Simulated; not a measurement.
# S4Tl2In2, HSE06: a self-consistent calculation at fixed positions

Program: an electronic-structure code (development build), plane waves with its own PAW datasets. The cell matches entry 7222901 of the Crystallography Open Database, at 1.004 times its volume per atom.

## Input

Lengths are in Å, energies in eV and positions fractional. Keys for the starting density, mixing and convergence are left out.

```yaml
crystal:
  lattice:
    - [3.835014, 0.0, 0.0]
    - [-1.917507, 3.321222, 0.0]
    - [0.0, 0.0, 14.899481]
  atoms:
    - { symbol: S, position: [0.3333, 0.6667, 0.595] }
    - { symbol: S, position: [0.6666, 0.3333, 0.095] }
    - { symbol: S, position: [0.3333, 0.6667, 0.905] }
    - { symbol: S, position: [0.6667, 0.3334, 0.405] }
    - { symbol: Tl, position: [0.3333, 0.6667, 0.25] }
    - { symbol: Tl, position: [0.6666, 0.3333, 0.75] }
    - { symbol: In, position: [0.0, 0.0, 0.0] }
    - { symbol: In, position: [0.0, 0.0, 0.5] }
kpoints:
  mp_grid: { grid: [3, 3, 1], shift: [0, 0, 0] }
magnetization:
  spin_polarized: false
scf:
  occupations: { method: fermi_dirac }
hamiltonian:
  pseudopotentials: { kind: paw }
  xc: hse06
basis:
  ecutwfc: 420
```

## Result

The hybrid ran on the mesh above. Its free energy and density were then corrected to a 5×5×2 mesh, by adding the change that a PBE run showed between the two meshes.

- Free energy: -37713.6223 eV per cell, -4714.2028 eV per atom (its zero depends on the PAW datasets)
- Valence electrons: 76
- k-points at the start of the run: 5
- Spin: not polarised

Electrons near each atom are the smooth valence density's integral over a sphere (radii in Å: S 1.32, Tl 1.40, In 1.40). The spheres may overlap, only waves up to 11 Å⁻¹ are summed, and the values aren't ionic charges.

| Atom | Electrons |
|---|---|
| S 1 | 5.35 |
| S 2 | 5.35 |
| S 3 | 5.35 |
| S 4 | 5.35 |
| Tl 5 | 11.15 |
| Tl 6 | 11.15 |
| In 7 | 11.38 |
| In 8 | 11.38 |

Long-wave Fourier components of the smooth valence density, as the integral over the cell of the density times exp(-iG·r), in electrons:

| h k l | d, Å | Re | Im |
|---|---|---|---|
| 0 0 2 | 7.450 | 8.14 | 0.00 |
| 0 0 4 | 3.725 | 23.8 | 0.00 |
| 0 1 0 | 3.321 | 2.31 | 0.00 |
| 1 0 0 | 3.321 | 2.31 | 0.00 |
| 1 -1 0 | 3.321 | 2.31 | 0.00 |
| 0 1 1 | 3.242 | 7.07 | 0.00 |
| 0 1 -1 | 3.242 | -7.07 | 0.00 |
| 1 0 1 | 3.242 | -7.07 | 0.00 |
| 1 0 -1 | 3.242 | 7.06 | 0.00 |
| 1 -1 1 | 3.242 | 7.06 | 0.00 |
| 1 -1 -1 | 3.242 | -7.06 | 0.00 |
| 0 1 2 | 3.033 | 20.2 | 0.00 |
| 0 1 -2 | 3.033 | 20.2 | 0.00 |
| 1 0 2 | 3.033 | 20.2 | 0.00 |

This state isn't known to be the ground state.
